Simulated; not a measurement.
# SEr, r2SCAN: a self-consistent calculation at fixed positions

Program: an electronic-structure code (development build), plane waves with its own PAW datasets. The cell is a known structure type with other elements put in, at an estimated volume. It was generated, and needn't be a real material.

## Input

Lengths are in Å, energies in eV and positions fractional. Keys for the starting density, mixing and convergence are left out.

```yaml
crystal:
  lattice:
    - [0.0, 2.730583, 2.730583]
    - [2.730583, 0.0, 2.730583]
    - [2.730583, 2.730583, 0.0]
  atoms:
    - { symbol: S, position: [0.5, 0.5, 0.5] }
    - { symbol: Er, position: [0.0, 0.0, 0.0] }
kpoints:
  mp_grid: { grid: [6, 6, 6], shift: [0.0, 0.0, 0.0] }
magnetization:
  spin_polarized: false
scf:
  occupations: { method: fermi_dirac }
  lower_state_search: standard
hamiltonian:
  pseudopotentials: { kind: paw }
  xc: r2scan
basis:
  ecutwfc: 500
```

## Result

- Free energy: -13007.4340 eV per cell, -6503.7170 eV per atom (its zero depends on the PAW datasets)
- Energy extrapolated to zero smearing: -13007.2568 eV per cell
- Valence electrons: 28
- k-points at the start of the run: 112 (the crystal's symmetry wasn't imposed)
- Spin: not polarised

Electrons near each atom are the smooth valence density's integral over a sphere (radii in Å: S 1.32, Er 1.40). The spheres may overlap, only waves up to 11 Å⁻¹ are summed, and the values aren't ionic charges.

| Atom | Electrons |
|---|---|
| S 1 | 5.57 |
| Er 2 | 20.11 |

Long-wave Fourier components of the smooth valence density, as its integral over the cell times exp(-iG·r), in electrons:

| h k l | d, Å | Re | Im |
|---|---|---|---|
| 1 1 1 | 3.153 | 12.1 | 0.00 |
| 0 0 1 | 3.153 | 12.1 | 0.00 |
| 0 1 0 | 3.153 | 12.1 | 0.00 |
| 1 0 0 | 3.153 | 12.1 | 0.00 |
| 0 1 1 | 2.731 | 15.9 | 0.00 |
| 1 0 1 | 2.731 | 15.9 | 0.00 |
| 1 1 0 | 2.731 | 15.9 | 0.00 |
| 1 2 1 | 1.931 | 10.5 | 0.00 |
| 2 1 1 | 1.931 | 10.5 | 0.00 |
| 0 1 -1 | 1.931 | 10.5 | 0.00 |
| 1 0 -1 | 1.931 | 10.5 | 0.00 |
| 1 1 2 | 1.931 | 10.5 | 0.00 |
| 1 -1 0 | 1.931 | 10.5 | 0.00 |
| 1 2 2 | 1.647 | 7.78 | 0.00 |

This state isn't known to be the ground state.
